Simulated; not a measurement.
# Ir2P, RPBE: a self-consistent calculation at fixed positions

Program: an electronic-structure code (development build), plane waves with its own PAW datasets. The cell is strained, with displaced atoms. It was generated, and needn't be a real material.

## Input

Lengths are in Å, energies in eV and positions fractional. Keys for the starting density, mixing and convergence are left out.

```yaml
crystal:
  lattice:
    - [0.00038, 2.779062, 2.786959]
    - [2.818568, -0.013636, 2.800975]
    - [2.789852, 2.764363, 0.015079]
  atoms:
    - { symbol: Ir, position: [0.214844, 0.226144, 0.282595] }
    - { symbol: Ir, position: [0.785595, 0.730882, 0.739494] }
    - { symbol: P, position: [0.056943, 0.998529, 0.995734] }
kpoints:
  mp_grid: { grid: [6, 6, 6], shift: [0.0, 0.0, 0.5] }
magnetization:
  spin_polarized: false
scf:
  occupations: { method: fermi_dirac }
  lower_state_search: "off"
hamiltonian:
  pseudopotentials: { kind: paw }
  xc: rpbe
basis:
  ecutwfc: 420
```

## Result

- Free energy: -24656.8969 eV per cell, -8218.9656 eV per atom (its zero depends on the PAW datasets)
- Energy extrapolated to zero smearing: -24656.8777 eV per cell
- Valence electrons: 39
- k-points at the start of the run: 108
- Spin: not polarised

Electrons near each atom are the smooth valence density's integral over a sphere (radii in Å: Ir 1.40, P 1.39). The spheres may overlap, only waves up to 11 Å⁻¹ are summed, and the values aren't ionic charges.

| Atom | Electrons |
|---|---|
| Ir 1 | 16.42 |
| Ir 2 | 16.34 |
| P 3 | 5.85 |

Long-wave Fourier components of the smooth valence density, as its integral over the cell times exp(-iG·r), in electrons:

| h k l | d, Å | Re | Im |
|---|---|---|---|
| 0 1 0 | 3.243 | 2.34 | 0.06 |
| 1 1 1 | 3.222 | -0.31 | -0.76 |
| 1 0 0 | 3.221 | 6.55 | -0.69 |
| 0 0 1 | 3.199 | -0.91 | 0.24 |
| 0 1 1 | 2.804 | -16.9 | -1.18 |
| 1 1 0 | 2.786 | -16.3 | -2.97 |
| 1 0 1 | 2.778 | -16.9 | 0.78 |
| 1 2 1 | 1.987 | 11.2 | 2.11 |
| 1 -1 0 | 1.984 | 11.1 | -1.62 |
| 2 1 1 | 1.968 | 10.6 | 0.48 |
| 0 1 -1 | 1.967 | 10.9 | 2.20 |
| 1 0 -1 | 1.966 | 10.5 | 0.58 |
| 1 1 2 | 1.964 | 11.2 | -0.14 |
| 0 2 1 | 1.698 | 0.68 | 0.14 |

This state isn't known to be the ground state.
